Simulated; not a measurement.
# Rh4C8Ce4, PBE: a self-consistent calculation at fixed positions

Program: an electronic-structure code (development build), plane waves with its own PAW datasets. The cell is strained, with displaced atoms. It was generated, and needn't be a real material.

## Input

Lengths are in Å, energies in eV and positions fractional. Keys for the starting density, mixing and convergence are left out.

```yaml
crystal:
  lattice:
    - [3.901159, -0.001922, -1.1e-05]
    - [-0.001922, 3.896792, 0.002979]
    - [-4.4e-05, 0.011582, 15.133905]
  atoms:
    - { symbol: Rh, position: [0.144906, 0.162758, 0.586008] }
    - { symbol: Rh, position: [0.829143, 0.153907, 0.340164] }
    - { symbol: Rh, position: [0.829192, 0.859423, 0.097312] }
    - { symbol: Rh, position: [0.134057, 0.876539, 0.849322] }
    - { symbol: C, position: [0.11541, 0.168797, 0.465059] }
    - { symbol: C, position: [0.843465, 0.139941, 0.213606] }
    - { symbol: C, position: [0.854249, 0.821385, 0.953945] }
    - { symbol: C, position: [0.18532, 0.878005, 0.712798] }
    - { symbol: C, position: [0.160392, 0.652696, 0.634653] }
    - { symbol: C, position: [0.363604, 0.143184, 0.382096] }
    - { symbol: C, position: [0.846719, 0.348148, 0.137102] }
    - { symbol: C, position: [0.64789, 0.85413, 0.882924] }
    - { symbol: Ce, position: [0.36312, 0.337985, 0.00301] }
    - { symbol: Ce, position: [0.639618, 0.328177, 0.753375] }
    - { symbol: Ce, position: [0.653641, 0.667005, 0.495206] }
    - { symbol: Ce, position: [0.356625, 0.646911, 0.244493] }
kpoints:
  mp_grid: { grid: [5, 5, 2], shift: [0.0, 0.5, 0.0] }
magnetization:
  spin_polarized: false
scf:
  occupations: { method: fermi_dirac, width: 0.05 }
  lower_state_search: "off"
hamiltonian:
  pseudopotentials: { kind: paw }
  xc: pbe
basis:
  ecutwfc: 420
```

## Result

- Free energy: -53924.0138 eV per cell, -3370.2509 eV per atom (its zero depends on the PAW datasets)
- Energy extrapolated to zero smearing: -53923.9035 eV per cell
- Valence electrons: 148
- k-points at the start of the run: 26
- Spin: not polarised

Electrons near each atom are the smooth valence density's integral over a sphere (radii in Å: Rh 1.40, C 1.06, Ce 1.40). The spheres may overlap, only waves up to 11 Å⁻¹ are summed, and the values aren't ionic charges.

| Atom | Electrons |
|---|---|
| Rh 1 | 16.93 |
| Rh 2 | 16.93 |
| Rh 3 | 16.79 |
| Rh 4 | 17.00 |
| C 5 | 4.08 |
| C 6 | 4.29 |
| C 7 | 4.33 |
| C 8 | 4.01 |
| C 9 | 4.00 |
| C 10 | 3.95 |
| C 11 | 4.22 |
| C 12 | 4.36 |
| Ce 13 | 9.34 |
| Ce 14 | 9.34 |
| Ce 15 | 9.35 |
| Ce 16 | 9.36 |

Long-wave Fourier components of the smooth valence density, as its integral over the cell times exp(-iG·r), in electrons:

| h k l | d, Å | Re | Im |
|---|---|---|---|
| 0 0 1 | 15.134 | 0.67 | -1.89 |
| 0 0 2 | 7.567 | 0.63 | 0.79 |
| 0 0 3 | 5.045 | -4.33 | 2.31 |
| 1 0 0 | 3.901 | 18.5 | 3.42 |
| 0 1 0 | 3.897 | 24.2 | -3.11 |
| 0 0 4 | 3.784 | -14.2 | -23.4 |
| 1 0 -1 | 3.778 | -24.0 | 5.64 |
| 1 0 1 | 3.778 | 22.2 | 9.45 |
| 0 1 1 | 3.775 | -4.11 | 22.6 |
| 0 1 -1 | 3.772 | 7.56 | 19.9 |
| 1 0 -2 | 3.467 | 2.04 | 3.10 |
| 1 0 2 | 3.467 | -0.22 | -6.42 |
| 0 1 2 | 3.467 | 0.08 | 8.25 |
| 0 1 -2 | 3.462 | -0.42 | -6.98 |

This state isn't known to be the ground state.
